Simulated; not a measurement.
# EuSi2Al2, PBE: a self-consistent calculation at fixed positions

Program: an electronic-structure code (development build), plane waves with its own PAW datasets. The cell matches entry 1519097 of the Crystallography Open Database, at 1.050 times its volume per atom.

## Input

Lengths are in Å, energies in eV and positions fractional. Keys for the starting density, mixing and convergence are left out.

```yaml
crystal:
  lattice:
    - [2.124699, 3.680085, 0.0]
    - [-2.124699, 3.680085, 0.0]
    - [0.0, 0.0, 7.377752]
  atoms:
    - { symbol: Eu, position: [0.0, 0.0, 0.0] }
    - { symbol: Si, position: [0.33333, 0.33334, 0.2617] }
    - { symbol: Si, position: [0.66667, 0.66666, 0.7383] }
    - { symbol: Al, position: [0.33333, 0.33334, 0.6298] }
    - { symbol: Al, position: [0.66667, 0.66666, 0.3702] }
kpoints:
  mp_grid: { grid: [5, 5, 3], shift: [0.0, 0.0, 0.5] }
magnetization:
  spin_polarized: false
scf:
  occupations: { method: fermi_dirac }
  lower_state_search: "off"
hamiltonian:
  pseudopotentials: { kind: paw }
  xc: pbe
basis:
  ecutwfc: 420
```

## Result

- Free energy: -11108.1283 eV per cell, -2221.6257 eV per atom (its zero depends on the PAW datasets)
- Energy extrapolated to zero smearing: -11107.6746 eV per cell
- Valence electrons: 31
- k-points at the start of the run: 12
- Spin: not polarised

Electrons near each atom are the smooth valence density's integral over a sphere (radii in Å: Eu 1.40, Si 1.40, Al 1.40). The spheres may overlap, only waves up to 11 Å⁻¹ are summed, and the values aren't ionic charges.

| Atom | Electrons |
|---|---|
| Eu 1 | 14.70 |
| Si 2 | 3.33 |
| Si 3 | 3.33 |
| Al 4 | 1.99 |
| Al 5 | 1.99 |

Long-wave Fourier components of the smooth valence density, as its integral over the cell times exp(-iG·r), in electrons:

| h k l | d, Å | Re | Im |
|---|---|---|---|
| 0 0 1 | 7.378 | 11.5 | 0.00 |
| 0 0 2 | 3.689 | 7.61 | 0.00 |
| 0 1 0 | 3.680 | 8.55 | 0.00 |
| 1 0 0 | 3.680 | 8.55 | 0.00 |
| 1 1 0 | 3.680 | 8.55 | 0.00 |
| 0 1 1 | 3.293 | 9.37 | 0.00 |
| 0 1 -1 | 3.293 | 12.5 | 0.00 |
| 1 0 1 | 3.293 | 9.37 | 0.00 |
| 1 0 -1 | 3.293 | 12.5 | 0.00 |
| 1 1 1 | 3.293 | 12.5 | 0.00 |
| 1 1 -1 | 3.293 | 9.37 | 0.00 |
| 0 1 2 | 2.605 | 8.91 | 0.00 |
| 0 1 -2 | 2.605 | 9.19 | 0.00 |
| 1 0 2 | 2.605 | 8.91 | 0.00 |

This state isn't known to be the ground state.
